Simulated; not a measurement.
# N5P3Ge, PBE: a self-consistent calculation at fixed positions

Program: an electronic-structure code (development build), plane waves with its own PAW datasets. The cell is a crystal's, with a point defect. It was generated, and needn't be a real material.

## Input

Lengths are in Å, energies in eV and positions fractional. Keys for the starting density, mixing and convergence are left out.

```yaml
crystal:
  lattice:
    - [0.00491, 2.742993, 0.001998]
    - [-0.006261, 0.003364, 4.636721]
    - [6.752386, 1.381908, -2.32652]
  atoms:
    - { symbol: "N", position: [0.121589, 0.943493, 0.787392] }
    - { symbol: "N", position: [0.94473, 0.174805, 0.216743] }
    - { symbol: "N", position: [0.516532, 0.520753, 0.002804] }
    - { symbol: P, position: [0.690079, 0.73938, 0.651481] }
    - { symbol: P, position: [0.310612, 0.134292, 0.375519] }
    - { symbol: P, position: [0.970503, 0.311726, 0.992241] }
    - { symbol: "N", position: [0.724076, 0.952275, 0.460442] }
    - { symbol: "N", position: [0.250466, 0.477085, 0.553478] }
    - { symbol: Ge, position: [0.781456, 0.344826, 0.683721] }
kpoints:
  mp_grid: { grid: [7, 4, 3], shift: [0.0, 0.5, 0.0] }
magnetization:
  spin_polarized: false
scf:
  occupations: { method: fermi_dirac }
  lower_state_search: "off"
hamiltonian:
  pseudopotentials: { kind: paw }
  xc: pbe
total_charge: -2
basis:
  ecutwfc: 420
```

## Result

- Free energy: -8442.0079 eV per cell, -938.0009 eV per atom (its zero depends on the PAW datasets)
- Energy extrapolated to zero smearing: -8441.9690 eV per cell
- Valence electrons: 56
- k-points at the start of the run: 42
- Spin: not polarised

Electrons near each atom are the smooth valence density's integral over a sphere (radii in Å: N 1.02, P 1.39, Ge 1.40). The spheres may overlap, only waves up to 11 Å⁻¹ are summed, and the values aren't ionic charges.

| Atom | Electrons |
|---|---|
| N 1 | 5.34 |
| N 2 | 5.18 |
| N 3 | 5.37 |
| P 4 | 7.55 |
| P 5 | 7.33 |
| P 6 | 6.88 |
| N 7 | 5.28 |
| N 8 | 5.81 |
| Ge 9 | 15.36 |

Long-wave Fourier components of the smooth valence density, as its integral over the cell times exp(-iG·r), in electrons:

| h k l | d, Å | Re | Im |
|---|---|---|---|
| 0 0 1 | 6.747 | -8.47 | 12.6 |
| 0 1 -1 | 4.389 | -2.91 | 8.39 |
| 0 1 0 | 4.381 | -4.35 | -12.5 |
| 0 0 2 | 3.373 | -2.67 | -7.85 |
| 0 1 -2 | 3.233 | 0.73 | -4.34 |
| 0 1 1 | 3.224 | -0.43 | -5.59 |
| 1 0 1 | 2.690 | -5.46 | -2.13 |
| 1 0 0 | 2.686 | 3.58 | 8.45 |
| 1 1 0 | 2.362 | 9.65 | -6.04 |
| 1 -1 1 | 2.359 | 11.2 | -8.38 |
| 1 0 2 | 2.346 | -1.50 | -5.65 |
| 1 0 -1 | 2.338 | 3.70 | -4.01 |
| 0 1 -3 | 2.335 | -10.6 | -2.36 |
| 0 1 2 | 2.330 | -8.50 | 13.3 |

This state isn't known to be the ground state.
